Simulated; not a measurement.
# Ti4C2S2, r2SCAN: a self-consistent calculation at fixed positions

Program: an electronic-structure code (development build), plane waves with its own PAW datasets. The cell is a slab in vacuum. It was generated, and needn't be a real material.

## Input

Lengths are in Å, energies in eV and positions fractional. Keys for the starting density, mixing and convergence are left out.

```yaml
crystal:
  lattice:
    - [3.144644, 0.0, 0.0]
    - [-0.402965, 11.015424, 0.0]
    - [0.0, 0.0, 11.319128]
  atoms:
    - { symbol: Ti, position: [0.446531, 0.096083, 0.031987], spin: 0.75 }
    - { symbol: Ti, position: [0.960819, 0.592126, 0.129484], spin: 0.75 }
    - { symbol: Ti, position: [0.36325, 0.381837, 0.02878], spin: 0.75 }
    - { symbol: Ti, position: [0.898586, 0.912372, 0.122344], spin: 0.75 }
    - { symbol: C, position: [0.448445, 0.9994, 0.200457], spin: 0.75 }
    - { symbol: C, position: [0.418835, 0.505707, 0.205862], spin: 0.75 }
    - { symbol: S, position: [0.914333, 0.251872, 0.12214], spin: 0.75 }
    - { symbol: S, position: [0.427177, 0.738258, 0.033456], spin: 0.75 }
kpoints:
  mp_grid: { grid: [6, 2, 1], shift: [0.5, 0.5, 0.0] }
magnetization:
  spin_polarized: true
scf:
  occupations: { method: fermi_dirac }
  lower_state_search: "off"
hamiltonian:
  pseudopotentials: { kind: paw }
  xc: r2scan
basis:
  ecutwfc: 500
```

## Result

- Free energy: -12329.0322 eV per cell, -1541.1290 eV per atom (its zero depends on the PAW datasets)
- Valence electrons: 68
- Spin: collinear
- Total spin moment of the cell: about 1.5 μB

Electrons near each atom are the smooth valence density's integral over a sphere (radii in Å: Ti 1.40, C 1.06, S 1.32). The spheres may overlap, only waves up to 11 Å⁻¹ are summed, and the values aren't ionic charges. The spin moments are the program's own, from other spheres that don't overlap.

| Atom | Electrons | Spin moment, μB |
|---|---|---|
| Ti 1 | 10.84 | -0.31 |
| Ti 2 | 11.15 | 0.23 |
| Ti 3 | 10.87 | 0.96 |
| Ti 4 | 11.11 | 0.20 |
| C 5 | 3.61 | 0.14 |
| C 6 | 3.55 | -0.45 |
| S 7 | 5.47 | 0.00 |
| S 8 | 5.38 | -0.08 |

Long-wave Fourier components of the smooth valence density, as the integral over the cell of the density times exp(-iG·r), in electrons:

| h k l | d, Å | Re | Im |
|---|---|---|---|
| 0 0 1 | 11.319 | 50.3 | -33.3 |
| 0 1 0 | 11.015 | 0.69 | -1.82 |
| 0 1 1 | 7.894 | 4.12 | -3.66 |
| 0 1 -1 | 7.894 | -2.07 | -3.58 |
| 0 0 2 | 5.660 | 17.2 | -38.5 |
| 0 2 0 | 5.508 | 10.7 | -0.41 |
| 0 1 2 | 5.034 | 4.40 | -8.19 |
| 0 1 -2 | 5.034 | -1.87 | -6.60 |
| 0 2 1 | 4.952 | 3.56 | -9.25 |
| 0 2 -1 | 4.952 | 5.19 | 9.48 |
| 0 2 2 | 3.947 | -5.80 | -6.20 |
| 0 2 -2 | 3.947 | -4.59 | 8.15 |
| 0 0 3 | 3.773 | -1.86 | -22.6 |
| 0 3 0 | 3.672 | 4.92 | 2.25 |

This state isn't known to be the ground state.
